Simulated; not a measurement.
# Al4Li9, r2SCAN: a self-consistent calculation at fixed positions

Program: an electronic-structure code (development build), plane waves with its own PAW datasets. The cell is strained, with displaced atoms. It was generated, and needn't be a real material.

## Input

Lengths are in Å, energies in eV and positions fractional. Keys for the starting density, mixing and convergence are left out.

```yaml
crystal:
  lattice:
    - [0.003821, 4.441007, 0.007857]
    - [9.274559, -2.212481, 0.092045]
    - [1.341032, -0.007927, -5.172239]
  atoms:
    - { symbol: Al, position: [0.864691, 0.695273, 0.228406] }
    - { symbol: Al, position: [0.199813, 0.307498, 0.759987] }
    - { symbol: Al, position: [0.461884, 0.7784, 0.986165] }
    - { symbol: Al, position: [0.68715, 0.230913, 0.118524] }
    - { symbol: Li, position: [0.013196, 0.00334, 0.001507] }
    - { symbol: Li, position: [0.931069, 0.826023, 0.671649] }
    - { symbol: Li, position: [0.037961, 0.139492, 0.344926] }
    - { symbol: Li, position: [0.281372, 0.479443, 0.133788] }
    - { symbol: Li, position: [0.698614, 0.495282, 0.920144] }
    - { symbol: Li, position: [0.305858, 0.611122, 0.48711] }
    - { symbol: Li, position: [0.715878, 0.385128, 0.482312] }
    - { symbol: Li, position: [0.435236, 0.904022, 0.337539] }
    - { symbol: Li, position: [0.511898, 0.069939, 0.682091] }
kpoints:
  mp_grid: { grid: [4, 2, 4], shift: [0.5, 0.0, 0.5] }
magnetization:
  spin_polarized: false
scf:
  occupations: { method: gaussian, width: 0.0305 }
  lower_state_search: "off"
hamiltonian:
  pseudopotentials: { kind: paw }
  xc: r2scan
basis:
  ecutwfc: 500
```

## Result

- Free energy: -4008.0129 eV per cell, -308.3087 eV per atom (its zero depends on the PAW datasets)
- Energy extrapolated to zero smearing: -4008.0122 eV per cell
- Valence electrons: 39
- k-points at the start of the run: 16
- Spin: not polarised

Electrons near each atom are the smooth valence density's integral over a sphere (radii in Å: Al 1.40, Li 1.40). The spheres may overlap, only waves up to 11 Å⁻¹ are summed, and the values aren't ionic charges.

| Atom | Electrons |
|---|---|
| Al 1 | 2.09 |
| Al 2 | 1.90 |
| Al 3 | 2.11 |
| Al 4 | 1.98 |
| Li 5 | 2.70 |
| Li 6 | 2.69 |
| Li 7 | 2.83 |
| Li 8 | 2.73 |
| Li 9 | 2.79 |
| Li 10 | 2.78 |
| Li 11 | 2.78 |
| Li 12 | 2.74 |
| Li 13 | 2.64 |

Long-wave Fourier components of the smooth valence density, as its integral over the cell times exp(-iG·r), in electrons:

| h k l | d, Å | Re | Im |
|---|---|---|---|
| 0 1 0 | 9.004 | -0.12 | 0.15 |
| 0 0 1 | 5.186 | 0.05 | -1.94 |
| 0 1 1 | 5.051 | -0.25 | 0.81 |
| 0 2 0 | 4.502 | 2.85 | 0.85 |
| 1 0 0 | 4.314 | -0.84 | 0.26 |
| 1 -1 0 | 4.309 | 0.88 | 0.18 |
| 0 1 -1 | 4.088 | -0.60 | -0.82 |
| 0 2 1 | 3.896 | 1.12 | 0.51 |
| 1 1 0 | 3.574 | 3.48 | -0.89 |
| 1 -2 0 | 3.566 | 0.38 | -0.31 |
| 1 -1 -1 | 3.418 | 0.04 | -0.88 |
| 1 0 1 | 3.409 | -1.09 | 0.42 |
| 1 0 -1 | 3.231 | 3.78 | 0.98 |
| 1 -1 1 | 3.219 | 7.95 | 0.41 |

This state isn't known to be the ground state.
